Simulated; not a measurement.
# K2In2Se4, r2SCAN: a self-consistent calculation at fixed positions

Program: an electronic-structure code (development build), plane waves with its own PAW datasets. The cell is a known structure type with other elements put in, at an estimated volume. It was generated, and needn't be a real material.

## Input

Lengths are in Å, energies in eV and positions fractional. Keys for the starting density, mixing and convergence are left out.

```yaml
crystal:
  lattice:
    - [-4.069846, 4.069846, 3.46112]
    - [4.069846, -4.069846, 3.46112]
    - [4.069846, 4.069846, -3.46112]
  atoms:
    - { symbol: K, position: [0.25, 0.25, 0.0] }
    - { symbol: K, position: [0.75, 0.75, 0.0] }
    - { symbol: In, position: [0.75, 0.25, 0.5] }
    - { symbol: In, position: [0.25, 0.75, 0.5] }
    - { symbol: Se, position: [0.17544, 0.32456, 0.5] }
    - { symbol: Se, position: [0.32456, 0.82456, 0.14912] }
    - { symbol: Se, position: [0.82456, 0.67544, 0.5] }
    - { symbol: Se, position: [0.67544, 0.17544, 0.85088] }
kpoints:
  mp_grid: { grid: [4, 4, 3], shift: [0.0, 0.0, 0.0] }
magnetization:
  spin_polarized: false
scf:
  occupations: { method: fermi_dirac }
  lower_state_search: "off"
hamiltonian:
  pseudopotentials: { kind: paw }
  xc: r2scan
basis:
  ecutwfc: 500
```

## Result

- Free energy: -36229.9325 eV per cell, -4528.7416 eV per atom (its zero depends on the PAW datasets)
- Energy extrapolated to zero smearing: -36229.9325 eV per cell
- Valence electrons: 108
- k-points at the start of the run: 17
- Spin: not polarised

Electrons near each atom are the smooth valence density's integral over a sphere (radii in Å: K 1.40, In 1.40, Se 1.40). The spheres may overlap, only waves up to 11 Å⁻¹ are summed, and the values aren't ionic charges.

| Atom | Electrons |
|---|---|
| K 1 | 7.84 |
| K 2 | 7.84 |
| In 3 | 11.41 |
| In 4 | 11.41 |
| Se 5 | 15.03 |
| Se 6 | 15.03 |
| Se 7 | 15.03 |
| Se 8 | 15.03 |

Long-wave Fourier components of the smooth valence density, as the integral over the cell of the density times exp(-iG·r), in electrons:

| h k l | d, Å | Re | Im |
|---|---|---|---|
| 0 0 1 | 5.756 | -18.6 | 0.00 |
| 1 -1 0 | 5.756 | -18.6 | 0.00 |
| 1 -1 1 | 4.070 | 0.72 | 0.00 |
| 1 -1 -1 | 4.070 | 0.72 | 0.00 |
| 1 1 -1 | 3.461 | 19.8 | 0.00 |
| 0 1 1 | 3.222 | 32.9 | 0.00 |
| 0 1 -2 | 3.222 | -32.9 | 0.00 |
| 1 0 1 | 3.222 | -32.9 | 0.00 |
| 1 0 -2 | 3.222 | 32.9 | 0.00 |
| 1 -2 0 | 3.222 | -32.9 | 0.00 |
| 1 -2 1 | 3.222 | 32.9 | 0.00 |
| 2 -1 0 | 3.222 | 32.9 | 0.00 |
| 2 -1 -1 | 3.222 | -32.9 | 0.00 |
| 0 2 -1 | 2.966 | -3.94 | 0.00 |

This state isn't known to be the ground state.
